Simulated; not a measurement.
# GaMn3H, a composed functional: a self-consistent calculation at fixed positions

Program: an electronic-structure code (development build), plane waves with its own PAW datasets. The cell is a known structure type with other elements put in, then strained and with its atoms displaced. It was generated, and needn't be a real material.

## Input

Lengths are in Å, energies in eV and positions fractional. Keys for the starting density, mixing and convergence are left out.

```yaml
crystal:
  lattice:
    - [3.905401, -0.001301, 9.7e-05]
    - [-0.001301, 3.905619, -0.000772]
    - [9.7e-05, -0.000772, 3.905117]
  atoms:
    - { symbol: Ga, position: [0.998358, 0.003611, 0.007271] }
    - { symbol: Mn, position: [0.994294, 0.49529, 0.497774] }
    - { symbol: Mn, position: [0.490781, 0.003697, 0.490338] }
    - { symbol: Mn, position: [0.49474, 0.504892, 0.995315] }
    - { symbol: H, position: [0.49199, 0.505033, 0.501385] }
kpoints:
  mp_grid: { grid: [5, 5, 5], shift: [0.5, 0.5, 0.5] }
magnetization:
  spin_polarized: false
scf:
  occupations: { method: fermi_dirac, width: 0.0566 }
  lower_state_search: "off"
hamiltonian:
  pseudopotentials: { kind: paw }
  xc: { exchange: pbe, correlation: pbe }
basis:
  ecutwfc: 420
```

## Result

- Free energy: -15493.6676 eV per cell, -3098.7335 eV per atom (its zero depends on the PAW datasets)
- Energy extrapolated to zero smearing: -15493.6019 eV per cell
- Valence electrons: 59
- k-points at the start of the run: 63
- Spin: not polarised

Electrons near each atom are the smooth valence density's integral over a sphere (radii in Å: Ga 1.40, Mn 1.40, H 0.66). The spheres may overlap, only waves up to 11 Å⁻¹ are summed, and the values aren't ionic charges.

| Atom | Electrons |
|---|---|
| Ga 1 | 12.16 |
| Mn 2 | 14.47 |
| Mn 3 | 14.48 |
| Mn 4 | 14.47 |
| H 5 | 0.68 |

Long-wave Fourier components of the smooth valence density, as its integral over the cell times exp(-iG·r), in electrons:

| h k l | d, Å | Re | Im |
|---|---|---|---|
| 0 1 0 | 3.906 | -2.37 | -0.48 |
| 1 0 0 | 3.905 | -2.36 | -0.59 |
| 0 0 1 | 3.905 | -2.37 | -1.01 |
| 1 -1 0 | 2.763 | -0.59 | 0.10 |
| 0 1 -1 | 2.762 | -0.55 | 1.77 |
| 1 0 1 | 2.761 | -0.65 | -0.22 |
| 1 0 -1 | 2.761 | -0.61 | 0.24 |
| 0 1 1 | 2.761 | -0.62 | -0.55 |
| 1 1 0 | 2.761 | -0.57 | -1.07 |
| 1 -1 1 | 2.256 | 32.0 | 2.00 |
| 1 -1 -1 | 2.255 | 32.1 | 0.94 |
| 1 1 -1 | 2.255 | 32.1 | 0.22 |
| 1 1 1 | 2.254 | 32.1 | 1.29 |
| 0 2 0 | 1.953 | 28.9 | -0.69 |

This state isn't known to be the ground state.
